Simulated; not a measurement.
# InDy, PBE: a self-consistent calculation at fixed positions

Program: an electronic-structure code (development build), plane waves with its own PAW datasets. The cell matches entry 2310273 of the Crystallography Open Database, at 0.986 times its volume per atom.

## Input

Lengths are in Å, energies in eV and positions fractional. Keys for the starting density, mixing and convergence are left out.

```yaml
crystal:
  lattice:
    - [3.768634, 0.0, 0.0]
    - [0.0, 3.768634, 0.0]
    - [0.0, 0.0, 3.768634]
  atoms:
    - { symbol: In, position: [0.5, 0.5, 0.5] }
    - { symbol: Dy, position: [0.0, 0.0, 0.0] }
kpoints:
  mp_grid: { grid: [5, 5, 5], shift: [0.5, 0.5, 0.5] }
magnetization:
  spin_polarized: false
scf:
  occupations: { method: fermi_dirac }
  lower_state_search: "off"
hamiltonian:
  pseudopotentials: { kind: paw }
  xc: pbe
basis:
  ecutwfc: 420
```

## Result

- Free energy: -16200.7980 eV per cell, -8100.3990 eV per atom (its zero depends on the PAW datasets)
- Energy extrapolated to zero smearing: -16200.4134 eV per cell
- Valence electrons: 33
- k-points at the start of the run: 10
- Spin: not polarised

Electrons near each atom are the smooth valence density's integral over a sphere (radii in Å: In 1.40, Dy 1.40). The spheres may overlap, only waves up to 11 Å⁻¹ are summed, and the values aren't ionic charges.

| Atom | Electrons |
|---|---|
| In 1 | 11.54 |
| Dy 2 | 17.90 |

Long-wave Fourier components of the smooth valence density, as its integral over the cell times exp(-iG·r), in electrons:

| h k l | d, Å | Re | Im |
|---|---|---|---|
| 0 0 1 | 3.769 | 5.52 | 0.00 |
| 0 1 0 | 3.769 | 5.52 | 0.00 |
| 1 0 0 | 3.769 | 5.52 | 0.00 |
| 0 1 1 | 2.665 | 18.3 | 0.00 |
| 0 1 -1 | 2.665 | 18.3 | 0.00 |
| 1 0 1 | 2.665 | 18.3 | 0.00 |
| 1 0 -1 | 2.665 | 18.3 | 0.00 |
| 1 1 0 | 2.665 | 18.3 | 0.00 |
| 1 -1 0 | 2.665 | 18.3 | 0.00 |
| 1 1 1 | 2.176 | 4.44 | 0.00 |
| 1 1 -1 | 2.176 | 4.44 | 0.00 |
| 1 -1 1 | 2.176 | 4.44 | 0.00 |
| 1 -1 -1 | 2.176 | 4.44 | 0.00 |
| 0 0 2 | 1.884 | 12.4 | 0.00 |

This state isn't known to be the ground state.
